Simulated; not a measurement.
# Mn12Br, a composed functional: a self-consistent calculation at fixed positions

Program: an electronic-structure code (development build), plane waves with its own PAW datasets. The cell is a known structure type with other elements put in, at an estimated volume. It was generated, and needn't be a real material.

## Input

Lengths are in Å, energies in eV and positions fractional. Keys for the starting density, mixing and convergence are left out.

```yaml
crystal:
  lattice:
    - [0.0, 0.0, 4.99342155]
    - [4.4083336, -4.4083336, 2.49671078]
    - [4.4083336, 4.4083336, -2.49671078]
  atoms:
    - { symbol: Mn, position: [0.5, 0.777, 0.777] }
    - { symbol: Mn, position: [0.277, 0.223, 0.777] }
    - { symbol: Mn, position: [0.5, 0.223, 0.223] }
    - { symbol: Mn, position: [0.723, 0.777, 0.223] }
    - { symbol: Br, position: [0.0, 0.0, 0.0] }
    - { symbol: Mn, position: [0.5, 0.0, 0.5] }
    - { symbol: Mn, position: [0.5, 0.5, 0.0] }
    - { symbol: Mn, position: [0.0, 0.0, 0.5] }
    - { symbol: Mn, position: [0.0, 0.5, 0.0] }
    - { symbol: Mn, position: [0.0, 0.361, 0.361] }
    - { symbol: Mn, position: [0.361, 0.639, 0.361] }
    - { symbol: Mn, position: [0.0, 0.639, 0.639] }
    - { symbol: Mn, position: [0.639, 0.361, 0.639] }
kpoints:
  mp_grid: { grid: [4, 3, 3], shift: [0.5, 0.5, 0.5] }
magnetization:
  spin_polarized: false
scf:
  occupations: { method: fermi_dirac }
  lower_state_search: "off"
hamiltonian:
  pseudopotentials: { kind: paw }
  xc:
    exchange: { pbe: { weight: 1.0, kappa: 0.888, mu: 0.1451 } }
    correlation: lyp
basis:
  ecutwfc: 420
```

## Result

- Free energy: -49212.8610 eV per cell, -3785.6047 eV per atom (its zero depends on the PAW datasets)
- Energy extrapolated to zero smearing: -49212.3672 eV per cell
- Valence electrons: 187
- k-points at the start of the run: 12
- Spin: not polarised

Electrons near each atom are the smooth valence density's integral over a sphere (radii in Å: Mn 1.40, Br 1.40). The spheres may overlap, only waves up to 11 Å⁻¹ are summed, and the values aren't ionic charges.

| Atom | Electrons |
|---|---|
| Mn 1 | 14.49 |
| Mn 2 | 14.49 |
| Mn 3 | 14.49 |
| Mn 4 | 14.49 |
| Br 5 | 5.90 |
| Mn 6 | 14.66 |
| Mn 7 | 14.66 |
| Mn 8 | 14.67 |
| Mn 9 | 14.67 |
| Mn 10 | 14.39 |
| Mn 11 | 14.39 |
| Mn 12 | 14.39 |
| Mn 13 | 14.39 |

Long-wave Fourier components of the smooth valence density, as its integral over the cell times exp(-iG·r), in electrons:

| h k l | d, Å | Re | Im |
|---|---|---|---|
| 0 0 1 | 6.234 | -20.2 | 0.00 |
| 0 1 0 | 6.234 | -20.2 | 0.00 |
| 0 1 1 | 4.408 | -23.4 | 0.00 |
| 0 1 -1 | 4.408 | -23.4 | 0.00 |
| 1 1 -1 | 4.345 | -15.6 | 0.00 |
| 1 0 0 | 4.345 | -15.6 | 0.00 |
| 1 0 -1 | 4.345 | -15.6 | 0.00 |
| 1 1 0 | 4.345 | -15.6 | 0.00 |
| 0 0 2 | 3.117 | -1.90 | 0.00 |
| 0 2 0 | 3.117 | -1.90 | 0.00 |
| 1 0 -2 | 3.095 | 2.19 | 0.00 |
| 1 2 0 | 3.095 | 2.19 | 0.00 |
| 1 0 1 | 3.095 | 2.19 | 0.00 |
| 1 1 1 | 3.095 | 2.19 | 0.00 |

This state isn't known to be the ground state.
